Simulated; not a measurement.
# Cu4Nd4V2, PBEsol +U: a self-consistent calculation at fixed positions

Program: an electronic-structure code (development build), plane waves with its own PAW datasets. The cell is a known structure type with other elements put in, at an estimated volume. It was generated, and needn't be a real material.

## Input

Lengths are in Å, energies in eV and positions fractional. Keys for the starting density, mixing and convergence are left out.

```yaml
crystal:
  lattice:
    - [7.64512232, 0.0, 0.0]
    - [0.0, 7.64512232, 0.0]
    - [0.0, 0.0, 3.82511892]
  atoms:
    - { symbol: Cu, position: [0.3805, 0.8805, 0.0], spin: 1.0 }
    - { symbol: Cu, position: [0.1195, 0.3805, 0.0], spin: 1.0 }
    - { symbol: Cu, position: [0.6195, 0.1195, 0.0], spin: 1.0 }
    - { symbol: Cu, position: [0.8805, 0.6195, 0.0], spin: 1.0 }
    - { symbol: Nd, position: [0.17368, 0.67368, 0.5], spin: 3.0 }
    - { symbol: Nd, position: [0.32632, 0.17368, 0.5], spin: 3.0 }
    - { symbol: Nd, position: [0.82632, 0.32632, 0.5], spin: 3.0 }
    - { symbol: Nd, position: [0.67368, 0.82632, 0.5], spin: 3.0 }
    - { symbol: V, position: [0.0, 0.0, 0.0], spin: 2.0 }
    - { symbol: V, position: [0.5, 0.5, 0.0], spin: 2.0 }
kpoints:
  mp_grid: { grid: [3, 3, 5], shift: [0.0, 0.0, 0.0] }
magnetization:
  spin_polarized: true
scf:
  occupations: { method: fermi_dirac, width: 0.0604 }
hamiltonian:
  pseudopotentials: { kind: paw }
  xc: pbesol
  hubbard:
    projectors: atomic
    sites:
      - { species: Cu, l: d, u: 7.14, j: 0.68 }
      - { species: Nd, l: f, u: 4.52, j: 0.84 }
      - { species: V, l: d, u: 6.81, j: 0.48 }
basis:
  ecutwfc: 420
```

## Result

- Free energy: -61060.6184 eV per cell, -6106.0618 eV per atom (its zero depends on the PAW datasets)
- Energy extrapolated to zero smearing: -61060.5724 eV per cell
- Valence electrons: 158
- k-points at the start of the run: 23 (the crystal's symmetry wasn't imposed)
- Spin: collinear
- Total spin moment of the cell: about 22.4 μB

Electrons near each atom are the smooth valence density's integral over a sphere (radii in Å: Cu 1.40, Nd 1.40, V 1.40). The spheres may overlap, only waves up to 11 Å⁻¹ are summed, and the values aren't ionic charges. The spin moments are the program's own, from other spheres that don't overlap.

| Atom | Electrons | Spin moment, μB |
|---|---|---|
| Cu 1 | 18.61 | 0.04 |
| Cu 2 | 18.61 | 0.04 |
| Cu 3 | 18.61 | 0.04 |
| Cu 4 | 18.61 | 0.04 |
| Nd 5 | 11.44 | 3.16 |
| Nd 6 | 11.44 | 3.16 |
| Nd 7 | 11.44 | 3.16 |
| Nd 8 | 11.44 | 3.16 |
| V 9 | 11.86 | 3.27 |
| V 10 | 11.86 | 3.27 |

Long-wave Fourier components of the smooth valence density, as its integral over the cell times exp(-iG·r), in electrons:

| h k l | d, Å | Re | Im |
|---|---|---|---|
| 1 1 0 | 5.406 | -24.1 | 0.00 |
| 1 -1 0 | 5.406 | -24.1 | 0.00 |
| 0 0 1 | 3.825 | 50.0 | 0.00 |
| 0 2 0 | 3.823 | 4.62 | 0.00 |
| 2 0 0 | 3.823 | 4.50 | 0.00 |
| 1 2 0 | 3.419 | 20.2 | 0.00 |
| 1 -2 0 | 3.419 | -20.2 | 0.00 |
| 2 1 0 | 3.419 | -20.1 | 0.00 |
| 2 -1 0 | 3.419 | 20.1 | 0.00 |
| 1 1 1 | 3.123 | -8.72 | 0.00 |
| 1 1 -1 | 3.123 | -8.72 | 0.00 |
| 1 -1 1 | 3.123 | -8.72 | 0.00 |
| 1 -1 -1 | 3.123 | -8.72 | 0.00 |
| 0 2 1 | 2.704 | 32.3 | 0.00 |

This state isn't known to be the ground state. An open f shell has many self-consistent states, and a run often ends in a higher one.
